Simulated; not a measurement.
# Te2Cr, HSE06: a self-consistent calculation at fixed positions

Program: an electronic-structure code (development build), plane waves with its own PAW datasets. The cell is a known structure type with other elements put in, at an estimated volume. It was generated, and needn't be a real material.

## Input

Lengths are in Å, energies in eV and positions fractional. Keys for the starting density, mixing and convergence are left out.

```yaml
crystal:
  lattice:
    - [3.828677, 0.0, 0.0]
    - [-1.914339, 3.315733, 0.0]
    - [0.0, 0.0, 6.232511]
  atoms:
    - { symbol: Te, position: [0.3333, 0.6667, 0.23] }
    - { symbol: Te, position: [0.6667, 0.3333, 0.77] }
    - { symbol: Cr, position: [0.0, 0.0, 0.0], spin: 3.0 }
kpoints:
  mp_grid: { grid: [3, 3, 2], shift: [0, 0, 0] }
magnetization:
  spin_polarized: true
scf:
  occupations: { method: fermi_dirac }
hamiltonian:
  pseudopotentials: { kind: paw }
  xc: hse06
basis:
  ecutwfc: 420
```

## Result

The hybrid ran on the mesh above. Its free energy and density were then corrected to a 5×5×3 mesh, by adding the change that a PBE run showed between the two meshes.

- Free energy: -17346.3193 eV per cell, -5782.1064 eV per atom (its zero depends on the PAW datasets)
- Valence electrons: 46
- k-points at the start of the run: 8
- Spin: collinear
- Total spin moment of the cell: about 2.5 μB

Electrons near each atom are the smooth valence density's integral over a sphere (radii in Å: Te 1.40, Cr 1.40). The spheres may overlap, only waves up to 11 Å⁻¹ are summed, and the values aren't ionic charges. The spin moments are the program's own, from other spheres that don't overlap.

| Atom | Electrons | Spin moment, μB |
|---|---|---|
| Te 1 | 14.17 | -0.20 |
| Te 2 | 14.17 | -0.20 |
| Cr 3 | 13.44 | 3.04 |

Long-wave Fourier components of the smooth valence density, as its integral over the cell times exp(-iG·r), in electrons:

| h k l | d, Å | Re | Im |
|---|---|---|---|
| 0 0 1 | 6.232 | 16.0 | 0.00 |
| 1 0 0 | 3.316 | -0.19 | 0.00 |
| 0 1 0 | 3.316 | -0.19 | 0.00 |
| 1 -1 0 | 3.316 | -0.20 | 0.00 |
| 0 0 2 | 3.116 | -9.11 | 0.00 |
| 1 0 1 | 2.927 | -7.72 | 0.00 |
| 1 0 -1 | 2.927 | 23.8 | 0.00 |
| 0 1 1 | 2.927 | 23.8 | 0.00 |
| 0 1 -1 | 2.927 | -7.72 | 0.00 |
| 1 -1 1 | 2.927 | 23.8 | 0.00 |
| 1 -1 -1 | 2.927 | -7.71 | 0.00 |
| 1 0 2 | 2.271 | 11.3 | 0.00 |
| 1 0 -2 | 2.271 | 17.3 | 0.00 |
| 0 1 2 | 2.271 | 17.3 | 0.00 |

This state isn't known to be the ground state.
